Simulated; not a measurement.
# Ca2H2O8, r2SCAN: a self-consistent calculation at fixed positions

Program: an electronic-structure code (development build), plane waves with its own PAW datasets. The cell is a known structure type with other elements put in, at an estimated volume. It was generated, and needn't be a real material.

## Input

Lengths are in Å, energies in eV and positions fractional. Keys for the starting density, mixing and convergence are left out.

```yaml
crystal:
  lattice:
    - [-0.080845, 0.0, 4.839793]
    - [4.770167, 0.0, 0.0]
    - [2.344661, 5.101763, 2.419897]
  atoms:
    - { symbol: Ca, position: [0.3883, 0.6383, 0.2234] }
    - { symbol: Ca, position: [0.6117, 0.3617, 0.7766] }
    - { symbol: H, position: [0.8784, 0.1284, 0.2432] }
    - { symbol: H, position: [0.1216, 0.8716, 0.7568] }
    - { symbol: O, position: [0.2485, 0.9425, 0.927] }
    - { symbol: O, position: [0.8245, 0.6305, 0.927] }
    - { symbol: O, position: [0.7515, 0.0575, 0.073] }
    - { symbol: O, position: [0.1755, 0.3695, 0.073] }
    - { symbol: O, position: [0.6062, 0.2822, 0.4356] }
    - { symbol: O, position: [0.9582, 0.7822, 0.4356] }
    - { symbol: O, position: [0.3938, 0.7178, 0.5644] }
    - { symbol: O, position: [0.0418, 0.2178, 0.5644] }
kpoints:
  mp_grid: { grid: [4, 4, 4], shift: [0.5, 0.5, 0.0] }
magnetization:
  spin_polarized: false
scf:
  occupations: { method: fermi_dirac }
  lower_state_search: "off"
hamiltonian:
  pseudopotentials: { kind: paw }
  xc: r2scan
basis:
  ecutwfc: 500
```

## Result

- Free energy: -8199.4813 eV per cell, -683.2901 eV per atom (its zero depends on the PAW datasets)
- Energy extrapolated to zero smearing: -8199.2339 eV per cell
- Valence electrons: 70
- k-points at the start of the run: 20
- Spin: not polarised

Electrons near each atom are the smooth valence density's integral over a sphere (radii in Å: Ca 1.40, H 0.66, O 0.95). The spheres may overlap, only waves up to 11 Å⁻¹ are summed, and the values aren't ionic charges.

| Atom | Electrons |
|---|---|
| Ca 1 | 8.99 |
| Ca 2 | 8.99 |
| H 3 | 0.43 |
| H 4 | 0.43 |
| O 5 | 5.37 |
| O 6 | 5.37 |
| O 7 | 5.37 |
| O 8 | 5.37 |
| O 9 | 5.30 |
| O 10 | 5.30 |
| O 11 | 5.30 |
| O 12 | 5.30 |

Long-wave Fourier components of the smooth valence density, as its integral over the cell times exp(-iG·r), in electrons:

| h k l | d, Å | Re | Im |
|---|---|---|---|
| 0 0 1 | 5.102 | 2.20 | 0.00 |
| 1 0 0 | 4.373 | -3.53 | 0.00 |
| 1 0 1 | 4.373 | -3.53 | 0.00 |
| 0 1 0 | 4.321 | -5.85 | 0.00 |
| 0 1 1 | 4.321 | 5.85 | 0.00 |
| 1 -1 1 | 2.844 | 12.7 | 0.00 |
| 1 -1 -1 | 2.844 | -12.7 | 0.00 |
| 1 1 0 | 2.811 | 12.3 | 0.00 |
| 1 1 2 | 2.811 | -12.3 | 0.00 |
| 1 0 2 | 2.783 | 3.73 | 0.00 |
| 1 0 -1 | 2.783 | 3.73 | 0.00 |
| 0 1 2 | 2.769 | 2.71 | 0.00 |
| 0 1 -1 | 2.769 | -2.71 | 0.00 |
| 0 0 2 | 2.551 | 9.89 | 0.00 |

This state isn't known to be the ground state.
